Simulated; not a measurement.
# OsF6K, BLYP: a self-consistent calculation at fixed positions

Program: an electronic-structure code (development build), plane waves with its own PAW datasets. The cell matches entry 4031639 of the Crystallography Open Database, at 1.023 times its volume per atom.

## Input

Lengths are in Å, energies in eV and positions fractional. Keys for the starting density, mixing and convergence are left out.

```yaml
crystal:
  lattice:
    - [5.029386, 0.0, 0.0]
    - [-0.628608, 4.989945, 0.0]
    - [-0.628608, -0.71276, 4.938785]
  atoms:
    - { symbol: Os, position: [0.0, 0.0, 0.0] }
    - { symbol: F, position: [0.717, 0.789, 0.103] }
    - { symbol: F, position: [0.103, 0.717, 0.789] }
    - { symbol: F, position: [0.789, 0.103, 0.717] }
    - { symbol: F, position: [0.283, 0.211, 0.897] }
    - { symbol: F, position: [0.897, 0.283, 0.211] }
    - { symbol: F, position: [0.211, 0.897, 0.283] }
    - { symbol: K, position: [0.5, 0.5, 0.5] }
kpoints:
  mp_grid: { grid: [4, 4, 4], shift: [0.0, 0.0, 0.0] }
magnetization:
  spin_polarized: false
scf:
  occupations: { method: fermi_dirac, width: 0.0299 }
  lower_state_search: "off"
hamiltonian:
  pseudopotentials: { kind: paw }
  xc: blyp
basis:
  ecutwfc: 420
```

## Result

- Free energy: -17817.4536 eV per cell, -2227.1817 eV per atom (its zero depends on the PAW datasets)
- Energy extrapolated to zero smearing: -17817.4161 eV per cell
- Valence electrons: 67
- k-points at the start of the run: 14
- Spin: not polarised

Electrons near each atom are the smooth valence density's integral over a sphere (radii in Å: Os 1.40, F 0.96, K 1.40). The spheres may overlap, only waves up to 11 Å⁻¹ are summed, and the values aren't ionic charges.

| Atom | Electrons |
|---|---|
| Os 1 | 16.44 |
| F 2 | 6.76 |
| F 3 | 6.76 |
| F 4 | 6.76 |
| F 5 | 6.76 |
| F 6 | 6.76 |
| F 7 | 6.76 |
| K 8 | 7.78 |

Long-wave Fourier components of the smooth valence density, as its integral over the cell times exp(-iG·r), in electrons:

| h k l | d, Å | Re | Im |
|---|---|---|---|
| 0 0 1 | 4.939 | 16.1 | 0.00 |
| 1 0 0 | 4.939 | 16.1 | 0.00 |
| 0 1 0 | 4.939 | 16.1 | 0.00 |
| 1 0 -1 | 3.772 | 13.6 | 0.00 |
| 1 -1 0 | 3.772 | 13.6 | 0.00 |
| 0 1 -1 | 3.772 | 13.6 | 0.00 |
| 1 0 1 | 3.267 | 17.2 | 0.00 |
| 0 1 1 | 3.267 | 17.2 | 0.00 |
| 1 1 0 | 3.267 | 17.2 | 0.00 |
| 1 1 -1 | 2.998 | 10.5 | 0.00 |
| 1 -1 1 | 2.998 | 10.5 | 0.00 |
| 1 -1 -1 | 2.998 | 10.5 | 0.00 |
| 1 1 1 | 2.515 | -19.7 | 0.00 |
| 0 0 2 | 2.469 | -3.49 | 0.00 |

This state isn't known to be the ground state.
